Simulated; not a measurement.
# ZrMg2, r2SCAN: a self-consistent calculation at fixed positions

Program: an electronic-structure code (development build), plane waves with its own PAW datasets. The cell is a known structure type with other elements put in, at an estimated volume. It was generated, and needn't be a real material.

## Input

Lengths are in Å, energies in eV and positions fractional. Keys for the starting density, mixing and convergence are left out.

```yaml
crystal:
  lattice:
    - [1.703088, 2.949831, 0.0]
    - [-1.703088, 2.949831, 0.0]
    - [0.0, 0.0, 5.553197]
  atoms:
    - { symbol: Zr, position: [0.0, 0.0, 0.0] }
    - { symbol: Mg, position: [0.3333, 0.3334, 0.25] }
    - { symbol: Mg, position: [0.6667, 0.6666, 0.75] }
kpoints:
  mp_grid: { grid: [6, 6, 3], shift: [0.0, 0.0, 0.5] }
magnetization:
  spin_polarized: false
scf:
  occupations: { method: fermi_dirac, width: 0.0281 }
  lower_state_search: "off"
hamiltonian:
  pseudopotentials: { kind: paw }
  xc: r2scan
basis:
  ecutwfc: 500
```

## Result

- Free energy: -8041.7558 eV per cell, -2680.5853 eV per atom (its zero depends on the PAW datasets)
- Energy extrapolated to zero smearing: -8041.7531 eV per cell
- Valence electrons: 32
- k-points at the start of the run: 34
- Spin: not polarised

Electrons near each atom are the smooth valence density's integral over a sphere (radii in Å: Zr 1.40, Mg 1.40). The spheres may overlap, only waves up to 11 Å⁻¹ are summed, and the values aren't ionic charges.

| Atom | Electrons |
|---|---|
| Zr 1 | 10.66 |
| Mg 2 | 9.48 |
| Mg 3 | 9.48 |

Long-wave Fourier components of the smooth valence density, as its integral over the cell times exp(-iG·r), in electrons:

| h k l | d, Å | Re | Im |
|---|---|---|---|
| 0 0 1 | 5.553 | 9.70 | 0.00 |
| 0 1 0 | 2.950 | -1.25 | 0.00 |
| 1 0 0 | 2.950 | -1.24 | 0.00 |
| 1 1 0 | 2.950 | -1.24 | 0.00 |
| 0 0 2 | 2.777 | -8.12 | 0.00 |
| 0 1 1 | 2.605 | -6.56 | 0.00 |
| 0 1 -1 | 2.605 | 16.2 | 0.00 |
| 1 0 1 | 2.605 | -6.56 | 0.00 |
| 1 0 -1 | 2.605 | 16.2 | 0.00 |
| 1 1 1 | 2.605 | 16.2 | 0.00 |
| 1 1 -1 | 2.605 | -6.56 | 0.00 |
| 0 1 2 | 2.022 | 9.00 | 0.00 |
| 0 1 -2 | 2.022 | 9.08 | 0.00 |
| 1 0 2 | 2.022 | 8.99 | 0.00 |

This state isn't known to be the ground state.
